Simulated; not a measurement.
# Na5SCoO2, PBE: a self-consistent calculation at fixed positions

Program: an electronic-structure code (development build), plane waves with its own PAW datasets. The cell is strained, with displaced atoms. It was generated, and needn't be a real material.

## Input

Lengths are in Å, energies in eV and positions fractional. Keys for the starting density, mixing and convergence are left out.

```yaml
crystal:
  lattice:
    - [4.516203, -5.0e-06, -2.6e-05]
    - [-5.0e-06, 4.516144, -4.5e-05]
    - [-4.6e-05, -7.9e-05, 7.912633]
  atoms:
    - { symbol: Na, position: [0.950972, 0.038393, 0.476234] }
    - { symbol: S, position: [0.511265, 0.502688, 0.488665] }
    - { symbol: Na, position: [0.992382, 0.528992, 0.271974] }
    - { symbol: Na, position: [0.510631, 0.022362, 0.228812] }
    - { symbol: Na, position: [0.008833, 0.476619, 0.754021] }
    - { symbol: Na, position: [0.543782, 0.019333, 0.77078] }
    - { symbol: Co, position: [0.045509, 0.999572, 0.989575] }
    - { symbol: O, position: [0.997851, 0.033095, 0.220574] }
    - { symbol: O, position: [1.3e-05, 0.962927, 0.771812] }
kpoints:
  mp_grid: { grid: [4, 4, 3], shift: [0.0, 0.0, 0.5] }
magnetization:
  spin_polarized: false
scf:
  occupations: { method: fermi_dirac }
  lower_state_search: "off"
hamiltonian:
  pseudopotentials: { kind: paw }
  xc: pbe
basis:
  ecutwfc: 420
```

## Result

- Free energy: -14598.3934 eV per cell, -1622.0437 eV per atom (its zero depends on the PAW datasets)
- Energy extrapolated to zero smearing: -14598.2372 eV per cell
- Valence electrons: 80
- k-points at the start of the run: 26
- Spin: not polarised

Electrons near each atom are the smooth valence density's integral over a sphere (radii in Å: Na 1.40, S 1.32, Co 1.39, O 0.95). The spheres may overlap, only waves up to 11 Å⁻¹ are summed, and the values aren't ionic charges.

| Atom | Electrons |
|---|---|
| Na 1 | 8.53 |
| S 2 | 5.26 |
| Na 3 | 8.44 |
| Na 4 | 8.44 |
| Na 5 | 8.42 |
| Na 6 | 8.47 |
| Co 7 | 17.24 |
| O 8 | 5.67 |
| O 9 | 5.69 |

Long-wave Fourier components of the smooth valence density, as its integral over the cell times exp(-iG·r), in electrons:

| h k l | d, Å | Re | Im |
|---|---|---|---|
| 0 0 1 | 7.913 | 5.42 | -0.49 |
| 1 0 0 | 4.516 | 28.1 | 1.03 |
| 0 1 0 | 4.516 | 28.4 | -3.31 |
| 0 0 2 | 3.956 | -13.5 | 6.44 |
| 1 0 -1 | 3.922 | 9.49 | -6.67 |
| 0 1 -1 | 3.922 | 15.5 | 1.15 |
| 1 0 1 | 3.922 | 9.40 | -5.73 |
| 0 1 1 | 3.922 | 15.0 | 1.26 |
| 1 -1 0 | 3.193 | 3.41 | 0.05 |
| 1 1 0 | 3.193 | 4.79 | 1.10 |
| 1 0 -2 | 2.976 | 6.84 | -8.48 |
| 0 1 -2 | 2.976 | 8.13 | -0.71 |
| 1 0 2 | 2.976 | 5.75 | 1.31 |
| 0 1 2 | 2.976 | 7.26 | 0.53 |

This state isn't known to be the ground state.
